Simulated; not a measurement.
# Zr2Cl6, r2SCAN: a self-consistent calculation at fixed positions

Program: an electronic-structure code (development build), plane waves with its own PAW datasets. The cell is a known structure type with other elements put in, then strained and with its atoms displaced. It was generated, and needn't be a real material.

## Input

Lengths are in Å, energies in eV and positions fractional. Keys for the starting density, mixing and convergence are left out.

```yaml
crystal:
  lattice:
    - [3.562765, 6.298604, -0.012497]
    - [-3.572231, 6.304069, -0.013974]
    - [0.000838, -0.008673, 4.056401]
  atoms:
    - { symbol: Zr, position: [0.317342, 0.34847, 0.28781] }
    - { symbol: Zr, position: [0.696062, 0.632298, 0.814095] }
    - { symbol: Cl, position: [0.356898, 0.920659, 0.290406] }
    - { symbol: Cl, position: [0.120304, 0.262526, 0.746986] }
    - { symbol: Cl, position: [0.677309, 0.393938, 0.261485] }
    - { symbol: Cl, position: [0.581127, 0.071666, 0.765998] }
    - { symbol: Cl, position: [0.948093, 0.663006, 0.197987] }
    - { symbol: Cl, position: [0.296121, 0.626038, 0.697024] }
kpoints:
  mp_grid: { grid: [3, 3, 5], shift: [0.0, 0.0, 0.0] }
magnetization:
  spin_polarized: false
scf:
  occupations: { method: fermi_dirac }
  lower_state_search: "off"
hamiltonian:
  pseudopotentials: { kind: paw }
  xc: r2scan
basis:
  ecutwfc: 500
```

## Result

- Free energy: -14903.7995 eV per cell, -1862.9749 eV per atom (its zero depends on the PAW datasets)
- Energy extrapolated to zero smearing: -14903.6915 eV per cell
- Valence electrons: 66
- k-points at the start of the run: 23
- Spin: not polarised

Electrons near each atom are the smooth valence density's integral over a sphere (radii in Å: Zr 1.40, Cl 1.28). The spheres may overlap, only waves up to 11 Å⁻¹ are summed, and the values aren't ionic charges.

| Atom | Electrons |
|---|---|
| Zr 1 | 9.79 |
| Zr 2 | 9.75 |
| Cl 3 | 6.22 |
| Cl 4 | 6.28 |
| Cl 5 | 6.28 |
| Cl 6 | 6.27 |
| Cl 7 | 6.34 |
| Cl 8 | 6.27 |

Long-wave Fourier components of the smooth valence density, as the integral over the cell of the density times exp(-iG·r), in electrons:

| h k l | d, Å | Re | Im |
|---|---|---|---|
| 1 1 0 | 6.301 | -12.2 | -1.15 |
| 0 1 0 | 6.213 | -13.9 | -0.74 |
| 1 0 0 | 6.205 | -10.4 | -4.06 |
| 0 0 1 | 4.056 | 0.04 | -0.26 |
| 1 2 0 | 3.622 | 2.77 | 0.77 |
| 2 1 0 | 3.618 | 3.84 | 0.44 |
| 1 -1 0 | 3.567 | 3.65 | -4.00 |
| 1 1 -1 | 3.417 | -8.10 | -0.38 |
| 1 1 1 | 3.404 | 2.23 | -3.57 |
| 0 1 -1 | 3.400 | 2.97 | 1.04 |
| 1 0 -1 | 3.398 | 7.08 | 6.93 |
| 0 1 1 | 3.393 | -4.77 | 4.96 |
| 1 0 1 | 3.393 | -3.48 | 6.01 |
| 2 2 0 | 3.151 | -5.63 | -2.20 |

This state isn't known to be the ground state.
